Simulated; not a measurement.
# Zn2Ru4S8, PBE: a self-consistent calculation at fixed positions

Program: an electronic-structure code (development build), plane waves with its own PAW datasets. The cell is a slab in vacuum. It was generated, and needn't be a real material.

## Input

Lengths are in Å, energies in eV and positions fractional. Keys for the starting density, mixing and convergence are left out.

```yaml
crystal:
  lattice:
    - [7.176458, 0.0, 0.0]
    - [3.580368, 6.265491, 0.0]
    - [0.0, 0.0, 16.239626]
  atoms:
    - { symbol: Zn, position: [0.307515, 0.326502, 0.176978] }
    - { symbol: Zn, position: [0.954414, 0.97811, 0.090499] }
    - { symbol: Ru, position: [0.78494, 0.763215, 0.328469] }
    - { symbol: Ru, position: [0.306396, 0.796806, 0.328823] }
    - { symbol: Ru, position: [0.66885, 0.585741, 0.152967] }
    - { symbol: Ru, position: [0.792704, 0.267736, 0.320831] }
    - { symbol: S, position: [0.507758, 0.455911, 0.218214] }
    - { symbol: S, position: [0.338412, 0.764352, 0.039937] }
    - { symbol: S, position: [0.323197, 0.263342, 0.03867] }
    - { symbol: S, position: [0.780855, 0.316718, 0.056942] }
    - { symbol: S, position: [0.963471, 0.446638, 0.248838] }
    - { symbol: S, position: [0.782894, 0.786318, 0.043625] }
    - { symbol: S, position: [0.452537, 0.936589, 0.249291] }
    - { symbol: S, position: [0.940824, 0.956131, 0.247557] }
kpoints:
  mp_grid: { grid: [3, 3, 1], shift: [0.5, 0.0, 0.0] }
magnetization:
  spin_polarized: false
scf:
  occupations: { method: fermi_dirac }
  lower_state_search: "off"
hamiltonian:
  pseudopotentials: { kind: paw }
  xc: pbe
basis:
  ecutwfc: 420
```

## Result

- Free energy: -37360.9721 eV per cell, -2668.6409 eV per atom (its zero depends on the PAW datasets)
- Energy extrapolated to zero smearing: -37360.7097 eV per cell
- Valence electrons: 136
- k-points at the start of the run: 5
- Spin: not polarised

Electrons near each atom are the smooth valence density's integral over a sphere (radii in Å: Zn 1.40, Ru 1.40, S 1.32). The spheres may overlap, only waves up to 11 Å⁻¹ are summed, and the values aren't ionic charges.

| Atom | Electrons |
|---|---|
| Zn 1 | 11.39 |
| Zn 2 | 11.33 |
| Ru 3 | 14.83 |
| Ru 4 | 14.84 |
| Ru 5 | 15.24 |
| Ru 6 | 14.89 |
| S 7 | 5.62 |
| S 8 | 4.94 |
| S 9 | 4.93 |
| S 10 | 5.24 |
| S 11 | 5.37 |
| S 12 | 5.01 |
| S 13 | 5.36 |
| S 14 | 5.29 |

Long-wave Fourier components of the smooth valence density, as its integral over the cell times exp(-iG·r), in electrons:

| h k l | d, Å | Re | Im |
|---|---|---|---|
| 0 0 1 | 16.240 | 26.5 | -101 |
| 0 0 2 | 8.120 | -35.7 | -10.6 |
| 0 1 0 | 6.266 | -3.59 | 13.1 |
| 1 0 0 | 6.231 | -1.50 | 22.0 |
| 1 1 0 | 6.224 | 13.1 | -14.0 |
| 0 1 1 | 5.846 | 6.02 | 0.03 |
| 0 1 -1 | 5.846 | -13.0 | -11.2 |
| 1 0 1 | 5.817 | 16.3 | 2.22 |
| 1 0 -1 | 5.817 | -18.8 | -2.38 |
| 1 1 1 | 5.812 | -11.9 | -6.24 |
| 1 1 -1 | 5.812 | 12.8 | 11.8 |
| 0 0 3 | 5.413 | 24.6 | -2.05 |
| 0 1 2 | 4.960 | -3.17 | 8.22 |
| 0 1 -2 | 4.960 | 20.1 | -12.1 |

This state isn't known to be the ground state.
